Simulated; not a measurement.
# Sb4Be4Na4, PBE: a self-consistent calculation at fixed positions

Program: an electronic-structure code (development build), plane waves with its own PAW datasets. The cell is strained, with displaced atoms. It was generated, and needn't be a real material.

## Input

Lengths are in Å, energies in eV and positions fractional. Keys for the starting density, mixing and convergence are left out.

```yaml
crystal:
  lattice:
    - [6.147761, 3.561988, -0.006887]
    - [-2.044486, 3.553731, 0.002661]
    - [-0.010737, 0.000711, 9.204521]
  atoms:
    - { symbol: Sb, position: [0.174906, 0.524747, 0.251419] }
    - { symbol: Sb, position: [0.682301, 0.999125, 0.234628] }
    - { symbol: Sb, position: [0.326655, 0.971737, 0.773883] }
    - { symbol: Sb, position: [0.8194, 0.492715, 0.743207] }
    - { symbol: Be, position: [0.179299, 0.471913, 0.751778] }
    - { symbol: Be, position: [0.65388, 0.044304, 0.744668] }
    - { symbol: Be, position: [0.348475, 0.990672, 0.272432] }
    - { symbol: Be, position: [0.821444, 0.499001, 0.226956] }
    - { symbol: Na, position: [0.987484, 0.99226, 0.007904] }
    - { symbol: Na, position: [0.48636, 0.485476, 0.991819] }
    - { symbol: Na, position: [0.982749, 0.0125, 0.506624] }
    - { symbol: Na, position: [0.483033, 0.472577, 0.502879] }
kpoints:
  mp_grid: { grid: [3, 5, 2], shift: [0.0, 0.5, 0.5] }
magnetization:
  spin_polarized: false
scf:
  occupations: { method: fermi_dirac }
  lower_state_search: "off"
hamiltonian:
  pseudopotentials: { kind: paw }
  xc: pbe
basis:
  ecutwfc: 420
```

## Result

- Free energy: -32255.9661 eV per cell, -2687.9972 eV per atom (its zero depends on the PAW datasets)
- Energy extrapolated to zero smearing: -32255.9591 eV per cell
- Valence electrons: 104
- k-points at the start of the run: 15
- Spin: not polarised

Electrons near each atom are the smooth valence density's integral over a sphere (radii in Å: Sb 1.40, Be 1.31, Na 1.40). The spheres may overlap, only waves up to 11 Å⁻¹ are summed, and the values aren't ionic charges.

| Atom | Electrons |
|---|---|
| Sb 1 | 13.30 |
| Sb 2 | 13.39 |
| Sb 3 | 13.39 |
| Sb 4 | 13.33 |
| Be 5 | 1.89 |
| Be 6 | 2.00 |
| Be 7 | 1.88 |
| Be 8 | 1.97 |
| Na 9 | 8.26 |
| Na 10 | 8.28 |
| Na 11 | 8.23 |
| Na 12 | 8.24 |

Long-wave Fourier components of the smooth valence density, as the integral over the cell of the density times exp(-iG·r), in electrons:

| h k l | d, Å | Re | Im |
|---|---|---|---|
| 0 0 1 | 9.204 | 2.70 | 0.44 |
| 1 0 0 | 7.105 | -0.43 | 0.52 |
| 1 0 -1 | 5.630 | -1.53 | 0.87 |
| 1 0 1 | 5.619 | -1.42 | -2.38 |
| 0 0 2 | 4.602 | -20.5 | -0.53 |
| 0 1 0 | 4.100 | 0.06 | 0.64 |
| 1 0 -2 | 3.866 | -6.38 | 2.22 |
| 1 0 2 | 3.859 | 6.31 | -3.60 |
| 0 1 1 | 3.747 | 3.68 | 0.88 |
| 0 1 -1 | 3.743 | 1.87 | 2.68 |
| 1 1 0 | 3.556 | 12.0 | 4.12 |
| 2 0 0 | 3.553 | 1.17 | 5.62 |
| 1 -1 0 | 3.546 | 5.42 | 1.43 |
| 1 1 1 | 3.317 | 33.0 | 0.68 |

This state isn't known to be the ground state.
